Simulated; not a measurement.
# Cu2O4Cs4, PBE +U: a self-consistent calculation at fixed positions

Program: an electronic-structure code (development build), plane waves with its own PAW datasets. The cell matches entry 1536867 of the Crystallography Open Database, at 0.986 times its volume per atom.

## Input

Lengths are in Å, energies in eV and positions fractional. Keys for the starting density, mixing and convergence are left out.

```yaml
crystal:
  lattice:
    - [0.0, 0.0, 14.49160081]
    - [3.95858894, 0.0, 0.0]
    - [0.0, 3.95858894, 0.0]
  atoms:
    - { symbol: Cu, position: [0.0, 0.0, 0.0] }
    - { symbol: Cu, position: [0.5, 0.5, 0.5] }
    - { symbol: O, position: [0.0, 0.5, 0.0] }
    - { symbol: O, position: [0.5, 0.0, 0.5] }
    - { symbol: O, position: [0.0, 0.0, 0.5] }
    - { symbol: O, position: [0.5, 0.5, 0.0] }
    - { symbol: Cs, position: [0.25, 0.5, 0.0] }
    - { symbol: Cs, position: [0.75, 0.0, 0.5] }
    - { symbol: Cs, position: [0.25, 0.0, 0.5] }
    - { symbol: Cs, position: [0.75, 0.5, 0.0] }
kpoints:
  mp_grid: { grid: [2, 5, 5], shift: [0.5, 0.5, 0.5] }
magnetization:
  spin_polarized: true
scf:
  occupations: { method: fermi_dirac }
hamiltonian:
  pseudopotentials: { kind: paw }
  xc: pbe
  hubbard:
    projectors: all-electron-ortho-atomic
    sites: [{ species: Cu, l: d, u: 4.82, j: 0.46 }]
basis:
  ecutwfc: 420
```

## Result

- Free energy: -38181.4173 eV per cell, -3818.1417 eV per atom (its zero depends on the PAW datasets)
- Energy extrapolated to zero smearing: -38181.3326 eV per cell
- Valence electrons: 98
- k-points at the start of the run: 25 (the crystal's symmetry wasn't imposed)
- Spin: collinear
- Total spin moment of the cell: about -2.5 μB

Electrons near each atom are the smooth valence density's integral over a sphere (radii in Å: Cu 1.40, O 0.95, Cs 1.40). The spheres may overlap, only waves up to 11 Å⁻¹ are summed, and the values aren't ionic charges. The spin moments are the program's own, from other spheres that don't overlap.

| Atom | Electrons | Spin moment, μB |
|---|---|---|
| Cu 1 | 18.82 | -0.22 |
| Cu 2 | 18.82 | -0.22 |
| O 3 | 5.42 | -0.48 |
| O 4 | 5.42 | -0.48 |
| O 5 | 5.42 | -0.48 |
| O 6 | 5.42 | -0.48 |
| Cs 7 | 7.04 | 0.00 |
| Cs 8 | 7.04 | 0.00 |
| Cs 9 | 7.04 | 0.00 |
| Cs 10 | 7.04 | 0.00 |

Long-wave Fourier components of the smooth valence density, as its integral over the cell times exp(-iG·r), in electrons:

| h k l | d, Å | Re | Im |
|---|---|---|---|
| 2 0 0 | 7.246 | 30.5 | 0.00 |
| 1 0 1 | 3.819 | 31.5 | 0.00 |
| 1 0 -1 | 3.819 | 31.5 | 0.00 |
| 1 1 0 | 3.819 | 31.5 | 0.00 |
| 1 -1 0 | 3.819 | 31.5 | 0.00 |
| 4 0 0 | 3.623 | 67.9 | 0.00 |
| 3 0 1 | 3.062 | 29.0 | 0.00 |
| 3 0 -1 | 3.062 | 29.0 | 0.00 |
| 3 1 0 | 3.062 | 29.0 | 0.00 |
| 3 -1 0 | 3.062 | 29.0 | 0.00 |
| 0 1 1 | 2.799 | 1.36 | 0.00 |
| 0 1 -1 | 2.799 | 1.36 | 0.00 |
| 2 1 1 | 2.611 | 19.3 | 0.00 |
| 2 1 -1 | 2.611 | 19.3 | 0.00 |

This state isn't known to be the ground state.
